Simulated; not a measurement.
# Y4Pt4Ga4, PBE: a self-consistent calculation at fixed positions

Program: an electronic-structure code (development build), plane waves with its own PAW datasets. The cell is a slab in vacuum. It was generated, and needn't be a real material.

## Input

Lengths are in Å, energies in eV and positions fractional. Keys for the starting density, mixing and convergence are left out.

```yaml
crystal:
  lattice:
    - [7.608, 0.0, 0.0]
    - [0.049032, 8.097517, 0.0]
    - [0.0, 0.0, 13.184628]
  atoms:
    - { symbol: "Y", position: [0.709553, 0.820197, 0.148609] }
    - { symbol: "Y", position: [0.196054, 0.341677, 0.169437] }
    - { symbol: "Y", position: [0.788931, 0.460091, 0.017521] }
    - { symbol: "Y", position: [0.299715, 0.991604, 0.034729] }
    - { symbol: Pt, position: [0.098723, 0.985444, 0.221881] }
    - { symbol: Pt, position: [0.603347, 0.178962, 0.10441] }
    - { symbol: Pt, position: [0.387761, 0.61838, 0.084685] }
    - { symbol: Pt, position: [0.888331, 0.521352, 0.24597] }
    - { symbol: Ga, position: [0.406968, 0.058168, 0.252627] }
    - { symbol: Ga, position: [0.918402, 0.080683, 0.076814] }
    - { symbol: Ga, position: [0.094271, 0.714281, 0.113833] }
    - { symbol: Ga, position: [0.585835, 0.437393, 0.214536] }
kpoints:
  mp_grid: { grid: [3, 3, 1], shift: [0.5, 0.5, 0.0] }
magnetization:
  spin_polarized: false
scf:
  occupations: { method: gaussian, width: 0.2461 }
  lower_state_search: "off"
hamiltonian:
  pseudopotentials: { kind: paw }
  xc: pbe
basis:
  ecutwfc: 420
```

## Result

- Free energy: -80620.0981 eV per cell, -6718.3415 eV per atom (its zero depends on the PAW datasets)
- Energy extrapolated to zero smearing: -80619.9554 eV per cell
- Valence electrons: 168
- k-points at the start of the run: 5
- Spin: not polarised

Electrons near each atom are the smooth valence density's integral over a sphere (radii in Å: Y 1.40, Pt 1.40, Ga 1.40). The spheres may overlap, only waves up to 11 Å⁻¹ are summed, and the values aren't ionic charges.

| Atom | Electrons |
|---|---|
| Y 1 | 8.79 |
| Y 2 | 8.83 |
| Y 3 | 8.74 |
| Y 4 | 8.84 |
| Pt 5 | 17.00 |
| Pt 6 | 17.01 |
| Pt 7 | 16.92 |
| Pt 8 | 16.88 |
| Ga 9 | 11.97 |
| Ga 10 | 12.12 |
| Ga 11 | 12.14 |
| Ga 12 | 12.07 |

Long-wave Fourier components of the smooth valence density, as its integral over the cell times exp(-iG·r), in electrons:

| h k l | d, Å | Re | Im |
|---|---|---|---|
| 0 0 1 | 13.185 | 87.7 | -115 |
| 0 1 0 | 8.098 | 2.25 | -4.26 |
| 1 0 0 | 7.608 | 0.57 | -0.58 |
| 0 1 1 | 6.900 | -1.42 | -0.95 |
| 0 1 -1 | 6.900 | 6.10 | 1.62 |
| 0 0 2 | 6.592 | -23.6 | -84.9 |
| 1 0 1 | 6.590 | -5.83 | -2.77 |
| 1 0 -1 | 6.590 | -2.41 | 3.37 |
| 1 1 0 | 5.561 | 16.4 | -7.63 |
| 1 -1 0 | 5.528 | -8.00 | -32.7 |
| 1 1 1 | 5.124 | 18.5 | 0.08 |
| 1 1 -1 | 5.124 | 26.6 | 7.56 |
| 0 1 2 | 5.112 | 4.17 | 1.32 |
| 0 1 -2 | 5.112 | 0.35 | 7.41 |

This state isn't known to be the ground state.
